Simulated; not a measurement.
# Tl2Se4Al2, PBE: a self-consistent calculation at fixed positions

Program: an electronic-structure code (development build), plane waves with its own PAW datasets. The cell is strained, with displaced atoms. It was generated, and needn't be a real material.

## Input

Lengths are in Å, energies in eV and positions fractional. Keys for the starting density, mixing and convergence are left out.

```yaml
crystal:
  lattice:
    - [0.01308, -0.026874, 6.230601]
    - [4.044013, -4.061021, 3.140982]
    - [4.008481, 4.03857, -3.124167]
  atoms:
    - { symbol: Tl, position: [0.238752, 0.005168, 0.024558] }
    - { symbol: Tl, position: [0.723377, 0.009183, 0.988106] }
    - { symbol: Se, position: [0.675797, 0.49541, 0.829807] }
    - { symbol: Se, position: [0.171875, 0.178926, 0.504159] }
    - { symbol: Se, position: [0.347645, 0.487609, 0.168533] }
    - { symbol: Se, position: [0.819025, 0.826327, 0.482497] }
    - { symbol: Al, position: [0.730603, 0.48917, 0.478377] }
    - { symbol: Al, position: [0.258634, 0.498213, 0.519235] }
kpoints:
  mp_grid: { grid: [4, 3, 3], shift: [0.0, 0.0, 0.5] }
magnetization:
  spin_polarized: false
scf:
  occupations: { method: fermi_dirac }
  lower_state_search: "off"
hamiltonian:
  pseudopotentials: { kind: paw }
  xc: pbe
basis:
  ecutwfc: 420
```

## Result

- Free energy: -45845.2158 eV per cell, -5730.6520 eV per atom (its zero depends on the PAW datasets)
- Energy extrapolated to zero smearing: -45845.2145 eV per cell
- Valence electrons: 96
- k-points at the start of the run: 19
- Spin: not polarised

Electrons near each atom are the smooth valence density's integral over a sphere (radii in Å: Tl 1.40, Se 1.40, Al 1.40). The spheres may overlap, only waves up to 11 Å⁻¹ are summed, and the values aren't ionic charges.

| Atom | Electrons |
|---|---|
| Tl 1 | 11.19 |
| Tl 2 | 11.18 |
| Se 3 | 15.09 |
| Se 4 | 15.11 |
| Se 5 | 15.13 |
| Se 6 | 15.05 |
| Al 7 | 2.31 |
| Al 8 | 2.21 |

Long-wave Fourier components of the smooth valence density, as its integral over the cell times exp(-iG·r), in electrons:

| h k l | d, Å | Re | Im |
|---|---|---|---|
| 0 1 0 | 5.717 | 1.82 | -2.80 |
| 0 0 1 | 5.685 | 2.83 | -1.97 |
| 1 1 -1 | 4.953 | 2.27 | 0.09 |
| 1 1 0 | 4.938 | -3.33 | -0.50 |
| 1 0 -1 | 4.918 | 0.98 | -0.71 |
| 1 0 0 | 4.912 | -3.04 | 1.30 |
| 0 1 -1 | 4.036 | -4.84 | 0.15 |
| 0 1 1 | 4.026 | -2.87 | -2.36 |
| 1 2 -1 | 3.141 | 35.8 | -0.63 |
| 1 2 0 | 3.134 | -33.2 | -0.27 |
| 1 1 -2 | 3.125 | -30.8 | 1.88 |
| 2 1 -1 | 3.115 | 29.6 | -5.67 |
| 1 -1 0 | 3.115 | 33.5 | -0.67 |
| 1 -1 -1 | 3.114 | -32.1 | 1.53 |

This state isn't known to be the ground state.
